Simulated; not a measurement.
# PHf, PBE: a self-consistent calculation at fixed positions

Program: an electronic-structure code (development build), plane waves with its own PAW datasets. The cell is a known structure type with other elements put in, then strained and with its atoms displaced. It was generated, and needn't be a real material.

## Input

Lengths are in Å, energies in eV and positions fractional. Keys for the starting density, mixing and convergence are left out.

```yaml
crystal:
  lattice:
    - [-0.004293, 2.699736, 2.672871]
    - [2.686322, -0.006338, 2.674917]
    - [2.668477, 2.683936, 0.011507]
  atoms:
    - { symbol: P, position: [0.429981, 0.545568, 0.507957] }
    - { symbol: Hf, position: [0.019943, 0.041328, 0.99659] }
kpoints:
  mp_grid: { grid: [6, 6, 6], shift: [0.5, 0.0, 0.0] }
magnetization:
  spin_polarized: false
scf:
  occupations: { method: fermi_dirac }
  lower_state_search: "off"
hamiltonian:
  pseudopotentials: { kind: paw }
  xc: pbe
basis:
  ecutwfc: 420
```

## Result

- Free energy: -16479.1064 eV per cell, -8239.5532 eV per atom (its zero depends on the PAW datasets)
- Energy extrapolated to zero smearing: -16479.0929 eV per cell
- Valence electrons: 31
- k-points at the start of the run: 108
- Spin: not polarised

Electrons near each atom are the smooth valence density's integral over a sphere (radii in Å: P 1.39, Hf 1.40). The spheres may overlap, only waves up to 11 Å⁻¹ are summed, and the values aren't ionic charges.

| Atom | Electrons |
|---|---|
| P 1 | 4.88 |
| Hf 2 | 24.00 |

Long-wave Fourier components of the smooth valence density, as the integral over the cell of the density times exp(-iG·r), in electrons:

| h k l | d, Å | Re | Im |
|---|---|---|---|
| 0 1 0 | 3.106 | 15.2 | -3.99 |
| 1 0 0 | 3.102 | 15.8 | -3.13 |
| 1 1 1 | 3.096 | 14.6 | -6.56 |
| 0 0 1 | 3.078 | 15.7 | 0.48 |
| 1 0 1 | 2.695 | 17.3 | -1.15 |
| 0 1 1 | 2.679 | 16.8 | -4.22 |
| 1 1 0 | 2.668 | 16.1 | -5.79 |
| 1 -1 0 | 1.908 | 11.5 | 1.69 |
| 2 1 1 | 1.899 | 10.2 | -5.21 |
| 1 2 1 | 1.895 | 9.40 | -6.64 |
| 0 1 -1 | 1.893 | 11.0 | -3.17 |
| 1 1 2 | 1.892 | 10.9 | -3.78 |
| 1 0 -1 | 1.886 | 11.3 | -1.54 |
| 2 0 1 | 1.627 | 9.00 | -1.97 |

This state isn't known to be the ground state.
